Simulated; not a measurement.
# Pd7Lu8Pb4, a composed functional: a self-consistent calculation at fixed positions

Program: an electronic-structure code (development build), plane waves with its own PAW datasets. The cell is a crystal's, with a point defect. It was generated, and needn't be a real material.

## Input

Lengths are in Å, energies in eV and positions fractional. Keys for the starting density, mixing and convergence are left out.

```yaml
crystal:
  lattice:
    - [7.705753, -0.10793, 0.014565]
    - [-0.10119, 7.371472, 3.53285]
    - [0.01348, 0.040587, 6.977991]
  atoms:
    - { symbol: Pd, position: [0.400722, 0.898697, 0.05846] }
    - { symbol: Pd, position: [0.382557, 0.875635, 0.561664] }
    - { symbol: Pd, position: [0.13709, 0.356153, 0.306498] }
    - { symbol: Pd, position: [0.12101, 0.385526, 0.794332] }
    - { symbol: Pd, position: [0.626678, 0.102667, 0.454168] }
    - { symbol: Pd, position: [0.616184, 0.139213, 0.942071] }
    - { symbol: Pd, position: [0.888055, 0.63496, 0.162724] }
    - { symbol: Lu, position: [0.152407, 0.648831, 0.417163] }
    - { symbol: Lu, position: [0.162404, 0.650083, 0.886958] }
    - { symbol: Lu, position: [0.309379, 0.149871, 0.161229] }
    - { symbol: Lu, position: [0.320601, 0.174552, 0.667328] }
    - { symbol: Lu, position: [0.83396, 0.344854, 0.061649] }
    - { symbol: Lu, position: [0.820049, 0.317212, 0.585159] }
    - { symbol: Lu, position: [0.679006, 0.826547, 0.349174] }
    - { symbol: Lu, position: [0.655076, 0.836323, 0.856491] }
    - { symbol: Pb, position: [0.022438, 0.021059, 0.992715] }
    - { symbol: Pb, position: [0.992805, 0.000688, 0.490441] }
    - { symbol: Pb, position: [0.534173, 0.498254, 0.273133] }
    - { symbol: Pb, position: [0.521803, 0.516469, 0.76086] }
kpoints:
  mp_grid: { grid: [3, 3, 3], shift: [0.0, 0.5, 0.5] }
magnetization:
  spin_polarized: false
scf:
  occupations: { method: fermi_dirac }
  lower_state_search: "off"
hamiltonian:
  pseudopotentials: { kind: paw }
  xc:
    exchange: { pbe: { weight: 1.0, kappa: 1.063, mu: 0.1835 } }
    correlation: pbe
basis:
  ecutwfc: 420
```

## Result

- Free energy: -213544.4955 eV per cell, -11239.1840 eV per atom (its zero depends on the PAW datasets)
- Energy extrapolated to zero smearing: -213544.3071 eV per cell
- Valence electrons: 382
- k-points at the start of the run: 14
- Spin: not polarised

Electrons near each atom are the smooth valence density's integral over a sphere (radii in Å: Pd 1.40, Lu 1.40, Pb 1.40). The spheres may overlap, only waves up to 11 Å⁻¹ are summed, and the values aren't ionic charges.

| Atom | Electrons |
|---|---|
| Pd 1 | 17.66 |
| Pd 2 | 17.55 |
| Pd 3 | 17.50 |
| Pd 4 | 17.65 |
| Pd 5 | 17.57 |
| Pd 6 | 17.64 |
| Pd 7 | 17.51 |
| Lu 8 | 22.98 |
| Lu 9 | 23.01 |
| Lu 10 | 23.12 |
| Lu 11 | 23.03 |
| Lu 12 | 22.98 |
| Lu 13 | 22.98 |
| Lu 14 | 22.98 |
| Lu 15 | 23.07 |
| Pb 16 | 12.23 |
| Pb 17 | 12.19 |
| Pb 18 | 12.19 |
| Pb 19 | 12.21 |

Long-wave Fourier components of the smooth valence density, as its integral over the cell times exp(-iG·r), in electrons:

| h k l | d, Å | Re | Im |
|---|---|---|---|
| 1 0 0 | 7.703 | -8.52 | -8.31 |
| 0 1 0 | 7.349 | 12.4 | -15.2 |
| 0 1 1 | 6.332 | 6.82 | 4.43 |
| 0 0 1 | 6.274 | 6.68 | -5.75 |
| 1 -1 0 | 5.395 | -55.9 | 16.4 |
| 1 1 0 | 5.242 | -57.0 | -6.61 |
| 1 -1 -1 | 4.913 | 14.4 | -0.83 |
| 1 0 1 | 4.903 | 13.7 | -6.47 |
| 1 1 1 | 4.871 | -17.0 | 8.05 |
| 1 0 -1 | 4.827 | -7.42 | 16.1 |
| 0 2 1 | 4.032 | -4.16 | -10.7 |
| 0 1 -1 | 3.987 | -14.6 | -0.75 |
| 2 0 0 | 3.852 | -39.7 | -31.3 |
| 0 2 0 | 3.674 | -29.9 | 3.52 |

This state isn't known to be the ground state.
